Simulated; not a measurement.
# Cl2K4O8, a composed functional: a self-consistent calculation at fixed positions

Program: an electronic-structure code (development build), plane waves with its own PAW datasets. The cell is a known structure type with other elements put in, at an estimated volume. It was generated, and needn't be a real material.

## Input

Lengths are in Å, energies in eV and positions fractional. Keys for the starting density, mixing and convergence are left out.

```yaml
crystal:
  lattice:
    - [0.0, 6.31582, 0.0]
    - [6.412412, -3.15791, 0.0]
    - [3.400074, 0.0, -7.05223]
  atoms:
    - { symbol: Cl, position: [0.17558, 0.35116, 0.77329] }
    - { symbol: Cl, position: [0.82442, 0.64884, 0.22671] }
    - { symbol: K, position: [0.8453, 0.6906, 0.745] }
    - { symbol: K, position: [0.1547, 0.3094, 0.255] }
    - { symbol: K, position: [0.5094, 0.0188, 0.7648] }
    - { symbol: K, position: [0.4906, 0.9812, 0.2352] }
    - { symbol: O, position: [0.3333, 0.6666, 0.6176] }
    - { symbol: O, position: [0.6667, 0.3334, 0.3824] }
    - { symbol: O, position: [0.0878, 0.1756, 0.6382] }
    - { symbol: O, position: [0.9122, 0.8244, 0.3618] }
    - { symbol: O, position: [0.3764, 0.286, 0.9215] }
    - { symbol: O, position: [0.0904, 0.714, 0.0785] }
    - { symbol: O, position: [0.6236, 0.714, 0.0785] }
    - { symbol: O, position: [0.9096, 0.286, 0.9215] }
kpoints:
  mp_grid: { grid: [3, 3, 3], shift: [0.0, 0.5, 0.5] }
magnetization:
  spin_polarized: false
scf:
  occupations: { method: fermi_dirac }
  lower_state_search: "off"
hamiltonian:
  pseudopotentials: { kind: paw }
  xc: { exchange: r2scan, correlation: pbe }
total_charge: 1
basis:
  ecutwfc: 500
```

## Result

- Free energy: -12870.5341 eV per cell, -919.3239 eV per atom (its zero depends on the PAW datasets)
- Energy extrapolated to zero smearing: -12870.4366 eV per cell
- Valence electrons: 97
- k-points at the start of the run: 10
- Spin: not polarised

Electrons near each atom are the smooth valence density's integral over a sphere (radii in Å: Cl 1.28, K 1.40, O 0.95). The spheres may overlap, only waves up to 11 Å⁻¹ are summed, and the values aren't ionic charges.

| Atom | Electrons |
|---|---|
| Cl 1 | 6.47 |
| Cl 2 | 6.47 |
| K 3 | 7.81 |
| K 4 | 7.81 |
| K 5 | 7.79 |
| K 6 | 7.79 |
| O 7 | 5.43 |
| O 8 | 5.43 |
| O 9 | 5.43 |
| O 10 | 5.43 |
| O 11 | 5.46 |
| O 12 | 5.46 |
| O 13 | 5.46 |
| O 14 | 5.46 |

Long-wave Fourier components of the smooth valence density, as its integral over the cell times exp(-iG·r), in electrons:

| h k l | d, Å | Re | Im |
|---|---|---|---|
| 0 0 1 | 7.052 | 7.01 | 0.00 |
| 0 1 1 | 5.897 | 5.32 | 0.00 |
| 0 1 0 | 5.776 | -2.92 | 0.00 |
| 1 0 0 | 5.542 | 3.96 | 0.00 |
| 1 -1 0 | 5.542 | 3.96 | 0.00 |
| 1 0 1 | 4.879 | 6.45 | 0.00 |
| 1 -1 -1 | 4.879 | 6.45 | 0.00 |
| 1 0 -1 | 3.974 | -8.58 | 0.00 |
| 1 -1 1 | 3.974 | -8.58 | 0.00 |
| 0 1 2 | 3.842 | 12.4 | 0.00 |
| 0 1 -1 | 3.742 | -9.08 | 0.00 |
| 0 0 2 | 3.526 | -20.0 | 0.00 |
| 1 1 1 | 3.522 | -8.08 | 0.00 |
| 1 -2 -1 | 3.522 | -8.08 | 0.00 |

This state isn't known to be the ground state.
